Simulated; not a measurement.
# O3SnK2, PBE: a self-consistent calculation at fixed positions

Program: an electronic-structure code (development build), plane waves with its own PAW datasets. The cell is a crystal's, with a point defect. It was generated, and needn't be a real material.

## Input

Lengths are in Å, energies in eV and positions fractional. Keys for the starting density, mixing and convergence are left out.

```yaml
crystal:
  lattice:
    - [2.968587, 1.869653, 4.92279]
    - [-2.971878, 1.829271, 4.939506]
    - [-0.036618, -3.602602, 4.896208]
  atoms:
    - { symbol: O, position: [0.008889, 0.978265, 0.482989] }
    - { symbol: O, position: [0.483173, 0.992337, 0.998503] }
    - { symbol: O, position: [0.018537, 0.495436, 0.992807] }
    - { symbol: Sn, position: [0.757869, 0.758993, 0.763137] }
    - { symbol: K, position: [0.005329, 0.022695, 0.992493] }
    - { symbol: K, position: [0.497326, 0.487721, 0.518638] }
kpoints:
  mp_grid: { grid: [4, 4, 4], shift: [0.5, 0.5, 0.5] }
magnetization:
  spin_polarized: false
scf:
  occupations: { method: fermi_dirac, width: 0.0155 }
  lower_state_search: "off"
hamiltonian:
  pseudopotentials: { kind: paw }
  xc: pbe
basis:
  ecutwfc: 420
```

## Result

- Free energy: -10799.5164 eV per cell, -1799.9194 eV per atom (its zero depends on the PAW datasets)
- Energy extrapolated to zero smearing: -10799.5107 eV per cell
- Valence electrons: 50
- k-points at the start of the run: 32
- Spin: not polarised

Electrons near each atom are the smooth valence density's integral over a sphere (radii in Å: O 0.95, Sn 1.40, K 1.40). The spheres may overlap, only waves up to 11 Å⁻¹ are summed, and the values aren't ionic charges.

| Atom | Electrons |
|---|---|
| O 1 | 5.44 |
| O 2 | 5.47 |
| O 3 | 5.44 |
| Sn 4 | 12.42 |
| K 5 | 7.82 |
| K 6 | 7.81 |

Long-wave Fourier components of the smooth valence density, as its integral over the cell times exp(-iG·r), in electrons:

| h k l | d, Å | Re | Im |
|---|---|---|---|
| 0 0 1 | 5.092 | 6.63 | 11.8 |
| 1 0 0 | 4.944 | 6.19 | 8.99 |
| 1 1 1 | 4.919 | -18.9 | -13.1 |
| 0 1 0 | 4.911 | 6.17 | 10.2 |
| 1 1 0 | 4.412 | -2.62 | 0.58 |
| 0 1 1 | 4.273 | -2.39 | -0.91 |
| 1 0 1 | 4.222 | -2.57 | -0.58 |
| 1 0 -1 | 3.119 | 14.1 | 0.12 |
| 0 1 -1 | 3.082 | 13.9 | 0.34 |
| 1 1 2 | 3.037 | 13.5 | -2.74 |
| 1 2 1 | 3.022 | 13.8 | -5.45 |
| 2 1 1 | 3.019 | 13.5 | -1.41 |
| 1 -1 0 | 2.970 | 13.5 | -0.14 |
| 1 1 -1 | 2.687 | -12.0 | 5.44 |

This state isn't known to be the ground state.
